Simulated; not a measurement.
# Ta6Al2C4, PBE: a self-consistent calculation at fixed positions

Program: an electronic-structure code (development build), plane waves with its own PAW datasets. The cell is disordered. It was generated, and needn't be a real material.

## Input

Lengths are in Å, energies in eV and positions fractional. Keys for the starting density, mixing and convergence are left out.

```yaml
crystal:
  lattice:
    - [4.542683, 0.363925, 0.463584]
    - [-0.143215, 6.248786, 0.299611]
    - [-0.150243, 0.160945, 5.823481]
  atoms:
    - { symbol: Ta, position: [0.913904, 0.269968, 0.511386] }
    - { symbol: Ta, position: [0.650451, 0.870849, 0.475692] }
    - { symbol: Ta, position: [0.443544, 0.251699, 0.245905] }
    - { symbol: Ta, position: [0.972107, 0.236966, 0.981198] }
    - { symbol: Ta, position: [0.179121, 0.649098, 0.35079] }
    - { symbol: Ta, position: [0.809789, 0.810926, 0.00986] }
    - { symbol: Al, position: [0.136774, 0.912979, 0.657442] }
    - { symbol: Al, position: [0.493568, 0.162713, 0.827502] }
    - { symbol: C, position: [0.342284, 0.386735, 0.604387] }
    - { symbol: C, position: [0.353209, 0.929454, 0.129093] }
    - { symbol: C, position: [0.439348, 0.723908, 0.80778] }
    - { symbol: C, position: [0.662196, 0.562237, 0.290177] }
kpoints:
  mp_grid: { grid: [4, 3, 3], shift: [0.5, 0.5, 0.5] }
magnetization:
  spin_polarized: false
scf:
  occupations: { method: fermi_dirac }
  lower_state_search: "off"
hamiltonian:
  pseudopotentials: { kind: paw }
  xc: pbe
basis:
  ecutwfc: 420
```

## Result

- Free energy: -61660.7281 eV per cell, -5138.3940 eV per atom (its zero depends on the PAW datasets)
- Energy extrapolated to zero smearing: -61660.6142 eV per cell
- Valence electrons: 100
- k-points at the start of the run: 18
- Spin: not polarised

Electrons near each atom are the smooth valence density's integral over a sphere (radii in Å: Ta 1.40, Al 1.40, C 1.06). The spheres may overlap, only waves up to 11 Å⁻¹ are summed, and the values aren't ionic charges.

| Atom | Electrons |
|---|---|
| Ta 1 | 11.54 |
| Ta 2 | 11.64 |
| Ta 3 | 11.71 |
| Ta 4 | 11.43 |
| Ta 5 | 11.59 |
| Ta 6 | 11.47 |
| Al 7 | 3.18 |
| Al 8 | 3.08 |
| C 9 | 3.72 |
| C 10 | 3.72 |
| C 11 | 3.54 |
| C 12 | 3.78 |

Long-wave Fourier components of the smooth valence density, as the integral over the cell of the density times exp(-iG·r), in electrons:

| h k l | d, Å | Re | Im |
|---|---|---|---|
| 0 1 0 | 6.230 | 4.14 | -2.50 |
| 0 0 1 | 5.795 | -6.18 | -16.5 |
| 1 0 0 | 4.560 | 1.73 | 6.28 |
| 0 1 1 | 4.403 | 7.29 | 3.38 |
| 0 1 -1 | 4.099 | 5.17 | -3.91 |
| 1 1 0 | 3.782 | -6.05 | 1.82 |
| 1 0 1 | 3.719 | 1.04 | 8.04 |
| 1 -1 0 | 3.585 | 0.48 | 14.8 |
| 1 0 -1 | 3.462 | 8.39 | -3.29 |
| 1 1 1 | 3.330 | 8.13 | -0.44 |
| 0 2 0 | 3.115 | -26.4 | 7.54 |
| 1 -1 1 | 3.072 | -0.28 | -3.58 |
| 1 -1 -1 | 3.027 | 18.0 | -8.27 |
| 1 1 -1 | 3.026 | -10.1 | -5.79 |

This state isn't known to be the ground state.
